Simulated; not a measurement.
# Zn24Y2, r2SCAN: a self-consistent calculation at fixed positions

Program: an electronic-structure code (development build), plane waves with its own PAW datasets. The cell is a slab in vacuum. It was generated, and needn't be a real material.

## Input

Lengths are in Å, energies in eV and positions fractional. Keys for the starting density, mixing and convergence are left out.

```yaml
crystal:
  lattice:
    - [6.411204, 0.0, 0.0]
    - [-3.201609, 9.762951, 0.0]
    - [0.0, 0.0, 22.7476551]
  atoms:
    - { symbol: Zn, position: [0.386705, 0.284355, 0.3819516] }
    - { symbol: Zn, position: [0.551535, 0.92192, 0.52526673] }
    - { symbol: Zn, position: [0.735363, 0.159188, 0.43531738] }
    - { symbol: Zn, position: [0.92113, 0.793601, 0.57702145] }
    - { symbol: Zn, position: [0.722321, 0.472741, 0.4275161] }
    - { symbol: Zn, position: [0.906192, 0.108156, 0.56668934] }
    - { symbol: Zn, position: [0.368494, 0.603931, 0.37899811] }
    - { symbol: Zn, position: [0.540454, 0.23827, 0.51985321] }
    - { symbol: "Y", position: [0.154474, 0.69867, 0.48058696] }
    - { symbol: "Y", position: [0.309, 0.332031, 0.61657969] }
    - { symbol: Zn, position: [0.801906, 0.742041, 0.37366489] }
    - { symbol: Zn, position: [0.976616, 0.369905, 0.51256365] }
    - { symbol: Zn, position: [0.37359, 0.454554, 0.48758599] }
    - { symbol: Zn, position: [0.549569, 0.091011, 0.62633511] }
    - { symbol: Zn, position: [0.314901, 0.02019, 0.43527212] }
    - { symbol: Zn, position: [0.486123, 0.652363, 0.57761711] }
    - { symbol: Zn, position: [0.925909, 0.949236, 0.46651007] }
    - { symbol: Zn, position: [0.098465, 0.575657, 0.6064892] }
    - { symbol: Zn, position: [0.140327, 0.199605, 0.47386387] }
    - { symbol: Zn, position: [0.31299, 0.834657, 0.61606213] }
    - { symbol: Zn, position: [0.562781, 0.882566, 0.40637667] }
    - { symbol: Zn, position: [0.728961, 0.5125, 0.54808439] }
    - { symbol: Zn, position: [0.054754, 0.380825, 0.40534959] }
    - { symbol: Zn, position: [0.239079, 0.019815, 0.5480165] }
    - { symbol: Zn, position: [0.641576, 0.705313, 0.47468436] }
    - { symbol: Zn, position: [0.836216, 0.33828, 0.62138367] }
kpoints:
  mp_grid: { grid: [3, 2, 1], shift: [0.5, 0.5, 0.0] }
magnetization:
  spin_polarized: false
scf:
  occupations: { method: fermi_dirac }
  lower_state_search: "off"
hamiltonian:
  pseudopotentials: { kind: paw }
  xc: r2scan
efield:
  axis: 3
  dipole_correction: true
basis:
  ecutwfc: 500
```

## Result

- Free energy: -87529.9671 eV per cell, -3366.5372 eV per atom (its zero depends on the PAW datasets)
- Energy extrapolated to zero smearing: -87529.8022 eV per cell
- Valence electrons: 310
- k-points at the start of the run: 3
- Spin: not polarised

Electrons near each atom are the smooth valence density's integral over a sphere (radii in Å: Zn 1.40, Y 1.40). The spheres may overlap, only waves up to 11 Å⁻¹ are summed, and the values aren't ionic charges.

| Atom | Electrons |
|---|---|
| Zn 1 | 11.02 |
| Zn 2 | 11.32 |
| Zn 3 | 11.19 |
| Zn 4 | 11.13 |
| Zn 5 | 11.17 |
| Zn 6 | 11.25 |
| Zn 7 | 11.05 |
| Zn 8 | 11.31 |
| Y 9 | 8.81 |
| Y 10 | 8.73 |
| Zn 11 | 11.05 |
| Zn 12 | 11.47 |
| Zn 13 | 11.45 |
| Zn 14 | 11.15 |
| Zn 15 | 11.31 |
| Zn 16 | 11.35 |
| Zn 17 | 11.40 |
| Zn 18 | 11.28 |
| Zn 19 | 11.55 |
| Zn 20 | 11.26 |
| Zn 21 | 11.27 |
| Zn 22 | 11.40 |
| Zn 23 | 11.28 |
| Zn 24 | 11.46 |
| Zn 25 | 11.47 |
| Zn 26 | 11.23 |

Long-wave Fourier components of the smooth valence density, as the integral over the cell of the density times exp(-iG·r), in electrons:

| h k l | d, Å | Re | Im |
|---|---|---|---|
| 0 0 1 | 22.748 | -269 | 5.36 |
| 0 0 2 | 11.374 | 167 | -6.89 |
| 0 1 0 | 9.763 | -5.86 | -7.13 |
| 0 1 1 | 8.972 | 6.03 | 12.4 |
| 0 1 -1 | 8.972 | -0.77 | 1.78 |
| 0 0 3 | 7.583 | -50.8 | 3.58 |
| 0 1 2 | 7.408 | 3.74 | -13.7 |
| 0 1 -2 | 7.408 | 6.08 | -0.77 |
| 1 0 0 | 6.092 | -18.1 | 3.46 |
| 1 -1 0 | 6.090 | -3.97 | 9.63 |
| 0 1 3 | 5.989 | -18.8 | 10.3 |
| 0 1 -3 | 5.989 | -4.63 | 5.65 |
| 1 0 1 | 5.885 | 17.0 | 2.16 |
| 1 0 -1 | 5.885 | 10.1 | -11.1 |

This state isn't known to be the ground state.
